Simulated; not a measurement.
# Bi2Ag2K4, a composed functional: a self-consistent calculation at fixed positions

Program: an electronic-structure code (development build), plane waves with its own PAW datasets. The cell is strained, with displaced atoms. It was generated, and needn't be a real material.

## Input

Lengths are in Å, energies in eV and positions fractional. Keys for the starting density, mixing and convergence are left out.

```yaml
crystal:
  lattice:
    - [5.414556, 4.140207, 0.072093]
    - [5.426815, -4.155654, -0.029487]
    - [-0.025539, -0.07673, -6.327651]
  atoms:
    - { symbol: Bi, position: [0.238901, 0.766152, 0.706108] }
    - { symbol: Bi, position: [0.742612, 0.199417, 0.198749] }
    - { symbol: Ag, position: [0.497606, 0.511628, 0.993251] }
    - { symbol: Ag, position: [0.518805, 0.53794, 0.55053] }
    - { symbol: K, position: [0.650774, 0.972648, 0.725092] }
    - { symbol: K, position: [0.346937, 0.024006, 0.215405] }
    - { symbol: K, position: [0.987801, 0.673705, 0.22401] }
    - { symbol: K, position: [0.04816, 0.287986, 0.69525] }
kpoints:
  mp_grid: { grid: [2, 2, 2], shift: [0, 0, 0] }
magnetization:
  spin_polarized: false
scf:
  occupations: { method: fermi_dirac }
hamiltonian:
  pseudopotentials: { kind: paw }
  xc:
    exchange: pbe
    correlation: pbe
    exx: { coeff: 0.375, omega: 0.219 }
basis:
  ecutwfc: 420
```

## Result

The hybrid ran on the mesh above. Its free energy and density were then corrected to a 3×3×3 mesh, by adding the change that a PBE run showed between the two meshes.

- Free energy: -46153.6742 eV per cell, -5769.2093 eV per atom (its zero depends on the PAW datasets)
- Valence electrons: 104
- k-points at the start of the run: 8
- Spin: not polarised

Electrons near each atom are the smooth valence density's integral over a sphere (radii in Å: Bi 1.40, Ag 1.40, K 1.40). The spheres may overlap, only waves up to 11 Å⁻¹ are summed, and the values aren't ionic charges.

| Atom | Electrons |
|---|---|
| Bi 1 | 13.12 |
| Bi 2 | 12.96 |
| Ag 3 | 18.12 |
| Ag 4 | 18.21 |
| K 5 | 7.84 |
| K 6 | 7.85 |
| K 7 | 7.82 |
| K 8 | 7.83 |

Long-wave Fourier components of the smooth valence density, as the integral over the cell of the density times exp(-iG·r), in electrons:

| h k l | d, Å | Re | Im |
|---|---|---|---|
| 0 1 0 | 6.597 | -18.9 | 5.42 |
| 1 0 0 | 6.578 | -28.1 | 0.07 |
| 0 0 1 | 6.326 | 0.57 | 5.97 |
| 1 1 0 | 5.420 | 38.5 | -3.04 |
| 1 0 -1 | 4.616 | -15.3 | 8.38 |
| 0 1 1 | 4.599 | -12.4 | -12.2 |
| 0 1 -1 | 4.533 | 12.4 | 0.00 |
| 1 0 1 | 4.505 | 10.0 | -1.67 |
| 1 -1 0 | 4.147 | 1.75 | 4.73 |
| 1 1 -1 | 4.133 | -4.93 | 0.55 |
| 1 1 1 | 4.100 | 9.29 | 12.2 |
| 1 -1 -1 | 3.508 | 17.1 | -11.0 |
| 1 -1 1 | 3.430 | -17.3 | 3.23 |
| 1 2 0 | 3.317 | -33.4 | 10.1 |

This state isn't known to be the ground state.
